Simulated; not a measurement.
# Gd2Sb2, PBE: a self-consistent calculation at fixed positions

Program: an electronic-structure code (development build), plane waves with its own PAW datasets. The cell matches entry 9008639 of the Crystallography Open Database, at 1.018 times its volume per atom.

## Input

Lengths are in Å, energies in eV and positions fractional. Keys for the starting density, mixing and convergence are left out.

```yaml
crystal:
  lattice:
    - [3.12678008, 6.25356017, 3.12678008]
    - [3.12678008, 0.0, 3.12678008]
    - [-3.12678008, 0.0, 3.12678008]
  atoms:
    - { symbol: Gd, position: [0.0, 0.0, 0.0] }
    - { symbol: Gd, position: [0.5, 0.0, 0.5] }
    - { symbol: Sb, position: [0.0, 0.5, 0.5] }
    - { symbol: Sb, position: [0.5, 0.5, 0.0] }
kpoints:
  mp_grid: { grid: [3, 5, 4], shift: [0.5, 0.5, 0.0] }
magnetization:
  spin_polarized: true
scf:
  occupations: { method: fermi_dirac }
hamiltonian:
  pseudopotentials: { kind: paw }
  xc: pbe
basis:
  ecutwfc: 420
```

## Result

- Free energy: -31638.1248 eV per cell, -7909.5312 eV per atom (its zero depends on the PAW datasets)
- Energy extrapolated to zero smearing: -31638.1075 eV per cell
- Valence electrons: 66
- k-points at the start of the run: 24
- Spin: collinear
- Total spin moment of the cell: about 13.9 μB

Electrons near each atom are the smooth valence density's integral over a sphere (radii in Å: Gd 1.40, Sb 1.40). The spheres may overlap, only waves up to 11 Å⁻¹ are summed, and the values aren't ionic charges. The spin moments are the program's own, from other spheres that don't overlap.

| Atom | Electrons | Spin moment, μB |
|---|---|---|
| Gd 1 | 15.67 | 6.94 |
| Gd 2 | 15.67 | 6.94 |
| Sb 3 | 13.29 | -0.06 |
| Sb 4 | 13.29 | -0.06 |

Long-wave Fourier components of the smooth valence density, as its integral over the cell times exp(-iG·r), in electrons:

| h k l | d, Å | Re | Im |
|---|---|---|---|
| 0 1 0 | 3.611 | 3.31 | 0.00 |
| 1 0 1 | 3.611 | 3.30 | 0.00 |
| 1 0 -1 | 3.611 | 3.30 | 0.00 |
| 2 1 0 | 3.611 | 3.31 | 0.00 |
| 2 0 0 | 3.127 | 39.9 | 0.00 |
| 1 1 1 | 3.127 | 39.9 | 0.00 |
| 1 1 -1 | 3.127 | 39.9 | 0.00 |
| 1 -1 1 | 2.211 | 28.2 | 0.00 |
| 1 -1 -1 | 2.211 | 28.2 | 0.00 |
| 3 1 1 | 2.211 | 28.1 | 0.00 |
| 3 1 -1 | 2.211 | 28.1 | 0.00 |
| 0 0 2 | 2.211 | 28.1 | 0.00 |
| 2 2 0 | 2.211 | 28.2 | 0.00 |
| 2 -1 0 | 1.885 | 1.18 | 0.00 |

This state isn't known to be the ground state.
